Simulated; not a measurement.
# MgPd, PBE: a self-consistent calculation at fixed positions

Program: an electronic-structure code (development build), plane waves with its own PAW datasets. The cell matches entry 1522945 of the Crystallography Open Database, at 1.071 times its volume per atom.

## Input

Lengths are in Å, energies in eV and positions fractional. Keys for the starting density, mixing and convergence are left out.

```yaml
crystal:
  lattice:
    - [3.191645, 0.0, 0.0]
    - [0.0, 3.191645, 0.0]
    - [0.0, 0.0, 3.191645]
  atoms:
    - { symbol: Mg, position: [0.0, 0.0, 0.0] }
    - { symbol: Pd, position: [0.5, 0.5, 0.5] }
kpoints:
  mp_grid: { grid: [6, 6, 6], shift: [0.0, 0.0, 0.0] }
magnetization:
  spin_polarized: false
scf:
  occupations: { method: fermi_dirac }
  lower_state_search: "off"
hamiltonian:
  pseudopotentials: { kind: paw }
  xc: pbe
basis:
  ecutwfc: 420
```

## Result

- Free energy: -8898.0811 eV per cell, -4449.0405 eV per atom (its zero depends on the PAW datasets)
- Energy extrapolated to zero smearing: -8898.0585 eV per cell
- Valence electrons: 28
- k-points at the start of the run: 20
- Spin: not polarised

Electrons near each atom are the smooth valence density's integral over a sphere (radii in Å: Mg 1.40, Pd 1.40). The spheres may overlap, only waves up to 11 Å⁻¹ are summed, and the values aren't ionic charges.

| Atom | Electrons |
|---|---|
| Mg 1 | 9.17 |
| Pd 2 | 17.28 |

Long-wave Fourier components of the smooth valence density, as its integral over the cell times exp(-iG·r), in electrons:

| h k l | d, Å | Re | Im |
|---|---|---|---|
| 0 0 1 | 3.192 | -4.92 | 0.00 |
| 0 1 0 | 3.192 | -4.92 | 0.00 |
| 1 0 0 | 3.192 | -4.92 | 0.00 |
| 0 1 1 | 2.257 | 14.9 | 0.00 |
| 0 1 -1 | 2.257 | 14.9 | 0.00 |
| 1 0 1 | 2.257 | 14.9 | 0.00 |
| 1 0 -1 | 2.257 | 14.9 | 0.00 |
| 1 1 0 | 2.257 | 14.9 | 0.00 |
| 1 -1 0 | 2.257 | 14.9 | 0.00 |
| 1 1 1 | 1.843 | -1.02 | 0.00 |
| 1 1 -1 | 1.843 | -1.02 | 0.00 |
| 1 -1 1 | 1.843 | -1.02 | 0.00 |
| 1 -1 -1 | 1.843 | -1.02 | 0.00 |
| 0 0 2 | 1.596 | 9.76 | 0.00 |

This state isn't known to be the ground state.
